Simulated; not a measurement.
# KAuF6, PBEsol with spin-orbit coupling: a self-consistent calculation at fixed positions

Program: an electronic-structure code (development build), plane waves with its own PAW datasets. The cell matches entry 1510146 of the Crystallography Open Database, at 0.979 times its volume per atom. It carries a charge of -2 e.

## Input

Lengths are in Å, energies in eV and positions fractional. Keys for the starting density, mixing and convergence are left out.

```yaml
crystal:
  lattice:
    - [3.72121, 2.148443, 2.420901]
    - [-3.72121, 2.148443, 2.420901]
    - [0.0, -4.296885, 2.420901]
  atoms:
    - { symbol: K, position: [0.5, 0.5001, 0.5] }
    - { symbol: Au, position: [0.0, 0.0, 0.0] }
    - { symbol: F, position: [0.2787, 0.2787, 0.9493] }
    - { symbol: F, position: [0.9493, 0.2787, 0.2787] }
    - { symbol: F, position: [0.2787, 0.9493, 0.2787] }
    - { symbol: F, position: [0.0507, 0.7213, 0.7213] }
    - { symbol: F, position: [0.7213, 0.7213, 0.0507] }
    - { symbol: F, position: [0.7213, 0.0507, 0.7213] }
kpoints:
  mp_grid: { grid: [4, 4, 4], shift: [0.5, 0.5, 0.5] }
magnetization:
  noncollinear: true
  spin_orbit: true
scf:
  occupations: { method: fermi_dirac }
hamiltonian:
  pseudopotentials: { kind: paw_fr }
  xc: pbesol
total_charge: -2
basis:
  ecutwfc: 420
```

## Result

- Free energy: -19345.7808 eV per cell, -2418.2226 eV per atom (its zero depends on the PAW datasets)
- Energy extrapolated to zero smearing: -19345.6901 eV per cell
- Valence electrons: 72
- k-points at the start of the run: 20
- Spin: spinor wavefunctions, with every site's spin moment under 0.01 μB

Electrons near each atom are the smooth valence density's integral over a sphere (radii in Å: K 1.40, Au 1.40, F 0.96). The spheres may overlap, only waves up to 11 Å⁻¹ are summed, and the values aren't ionic charges.

| Atom | Electrons |
|---|---|
| K 1 | 7.89 |
| Au 2 | 19.62 |
| F 3 | 6.82 |
| F 4 | 6.82 |
| F 5 | 6.82 |
| F 6 | 6.82 |
| F 7 | 6.82 |
| F 8 | 6.82 |

Long-wave Fourier components of the smooth valence density, as the integral over the cell of the density times exp(-iG·r), in electrons:

| h k l | d, Å | Re | Im |
|---|---|---|---|
| 0 0 1 | 4.821 | 16.1 | 0.00 |
| 1 0 0 | 4.821 | 16.1 | 0.00 |
| 0 1 0 | 4.821 | 16.1 | 0.00 |
| 1 0 -1 | 3.721 | 19.9 | 0.00 |
| 0 1 -1 | 3.721 | 19.9 | 0.00 |
| 1 -1 0 | 3.721 | 19.9 | 0.00 |
| 0 1 1 | 3.164 | 9.88 | 0.00 |
| 1 1 0 | 3.164 | 9.88 | 0.00 |
| 1 0 1 | 3.164 | 9.88 | 0.00 |
| 1 1 -1 | 2.946 | 18.7 | 0.00 |
| 1 -1 -1 | 2.946 | 18.7 | 0.00 |
| 1 -1 1 | 2.946 | 18.7 | 0.00 |
| 1 1 1 | 2.421 | -23.3 | 0.00 |
| 0 0 2 | 2.410 | 3.11 | 0.00 |

A later search on this cell and these settings reached a state 11 meV per atom lower, so the state above isn't the ground state.
